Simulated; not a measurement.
# SnTlCl3, r2SCAN: a self-consistent calculation at fixed positions

Program: an electronic-structure code (development build), plane waves with its own PAW datasets. The cell is a known structure type with other elements put in, at an estimated volume. It was generated, and needn't be a real material.

## Input

Lengths are in Å, energies in eV and positions fractional. Keys for the starting density, mixing and convergence are left out.

```yaml
crystal:
  lattice:
    - [5.278056, 0.0, 0.0]
    - [0.0, 5.278056, 0.0]
    - [0.0, 0.0, 5.278056]
  atoms:
    - { symbol: Sn, position: [0.5, 0.5, 0.5] }
    - { symbol: Tl, position: [0.0, 0.0, 0.0] }
    - { symbol: Cl, position: [0.5, 0.5, 0.0] }
    - { symbol: Cl, position: [0.0, 0.5, 0.5] }
    - { symbol: Cl, position: [0.5, 0.0, 0.5] }
kpoints:
  mp_grid: { grid: [4, 4, 4], shift: [0.0, 0.0, 0.0] }
magnetization:
  spin_polarized: false
scf:
  occupations: { method: fermi_dirac }
  lower_state_search: "off"
hamiltonian:
  pseudopotentials: { kind: paw }
  xc: r2scan
basis:
  ecutwfc: 500
```

## Result

- Free energy: -20752.9286 eV per cell, -4150.5857 eV per atom (its zero depends on the PAW datasets)
- Energy extrapolated to zero smearing: -20752.9243 eV per cell
- Valence electrons: 48
- k-points at the start of the run: 10
- Spin: not polarised

Electrons near each atom are the smooth valence density's integral over a sphere (radii in Å: Sn 1.40, Tl 1.40, Cl 1.28). The spheres may overlap, only waves up to 11 Å⁻¹ are summed, and the values aren't ionic charges.

| Atom | Electrons |
|---|---|
| Sn 1 | 12.15 |
| Tl 2 | 11.05 |
| Cl 3 | 6.26 |
| Cl 4 | 6.26 |
| Cl 5 | 6.26 |

Long-wave Fourier components of the smooth valence density, as its integral over the cell times exp(-iG·r), in electrons:

| h k l | d, Å | Re | Im |
|---|---|---|---|
| 0 0 1 | 5.278 | -6.78 | 0.00 |
| 0 1 0 | 5.278 | -6.78 | 0.00 |
| 1 0 0 | 5.278 | -6.78 | 0.00 |
| 0 1 1 | 3.732 | 13.3 | 0.00 |
| 0 1 -1 | 3.732 | 13.3 | 0.00 |
| 1 0 1 | 3.732 | 13.3 | 0.00 |
| 1 0 -1 | 3.732 | 13.3 | 0.00 |
| 1 1 0 | 3.732 | 13.3 | 0.00 |
| 1 -1 0 | 3.732 | 13.3 | 0.00 |
| 1 1 1 | 3.047 | 9.61 | 0.00 |
| 1 1 -1 | 3.047 | 9.61 | 0.00 |
| 1 -1 1 | 3.047 | 9.61 | 0.00 |
| 1 -1 -1 | 3.047 | 9.61 | 0.00 |
| 0 0 2 | 2.639 | 21.9 | 0.00 |

This state isn't known to be the ground state.
